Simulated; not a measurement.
# Pr2Ir4, a composed functional: a self-consistent calculation at fixed positions

Program: an electronic-structure code (development build), plane waves with its own PAW datasets. The cell is strained, with displaced atoms. It was generated, and needn't be a real material.

## Input

Lengths are in Å, energies in eV and positions fractional. Keys for the starting density, mixing and convergence are left out.

```yaml
crystal:
  lattice:
    - [-0.013402, 3.837782, 3.762395]
    - [3.640115, 0.04253, 3.706462]
    - [3.694724, 3.836458, -0.012078]
  atoms:
    - { symbol: Pr, position: [0.00603, 0.98074, 0.002271] }
    - { symbol: Pr, position: [0.28105, 0.253516, 0.249432] }
    - { symbol: Ir, position: [0.59262, 0.609235, 0.654461] }
    - { symbol: Ir, position: [0.161105, 0.618885, 0.622171] }
    - { symbol: Ir, position: [0.624649, 0.585208, 0.146454] }
    - { symbol: Ir, position: [0.612135, 0.162844, 0.60105] }
kpoints:
  mp_grid: { grid: [4, 4, 4], shift: [0.0, 0.0, 0.5] }
magnetization:
  spin_polarized: false
scf:
  occupations: { method: fermi_dirac, width: 0.0203 }
  lower_state_search: standard
hamiltonian:
  pseudopotentials: { kind: paw }
  xc: { exchange: r2scan, correlation: pbe }
basis:
  ecutwfc: 500
```

## Result

- Free energy: -61682.4051 eV per cell, -10280.4008 eV per atom (its zero depends on the PAW datasets)
- Energy extrapolated to zero smearing: -61682.3923 eV per cell
- Valence electrons: 94
- k-points at the start of the run: 32
- Spin: not polarised

Electrons near each atom are the smooth valence density's integral over a sphere (radii in Å: Pr 1.40, Ir 1.40). The spheres may overlap, only waves up to 11 Å⁻¹ are summed, and the values aren't ionic charges.

| Atom | Electrons |
|---|---|
| Pr 1 | 10.61 |
| Pr 2 | 10.68 |
| Ir 3 | 16.46 |
| Ir 4 | 16.48 |
| Ir 5 | 16.45 |
| Ir 6 | 16.56 |

Long-wave Fourier components of the smooth valence density, as the integral over the cell of the density times exp(-iG·r), in electrons:

| h k l | d, Å | Re | Im |
|---|---|---|---|
| 1 0 0 | 4.348 | -16.4 | 5.19 |
| 0 0 1 | 4.347 | -10.9 | 8.68 |
| 1 1 1 | 4.326 | -9.73 | -7.92 |
| 0 1 0 | 4.262 | -15.9 | 5.28 |
| 1 0 1 | 3.816 | 7.24 | 1.00 |
| 1 1 0 | 3.740 | 10.8 | 2.79 |
| 0 1 1 | 3.674 | -0.76 | 0.84 |
| 2 1 1 | 2.687 | 9.79 | 0.64 |
| 1 1 2 | 2.661 | 8.70 | -0.04 |
| 0 1 -1 | 2.655 | 9.81 | 3.16 |
| 1 0 -1 | 2.645 | 8.44 | 2.61 |
| 1 -1 0 | 2.632 | 9.05 | -3.16 |
| 1 2 1 | 2.597 | 8.17 | 1.96 |
| 2 1 2 | 2.299 | 9.56 | -15.5 |

This state isn't known to be the ground state. Spin polarisation was switched off, and a magnetic state may lie much lower.
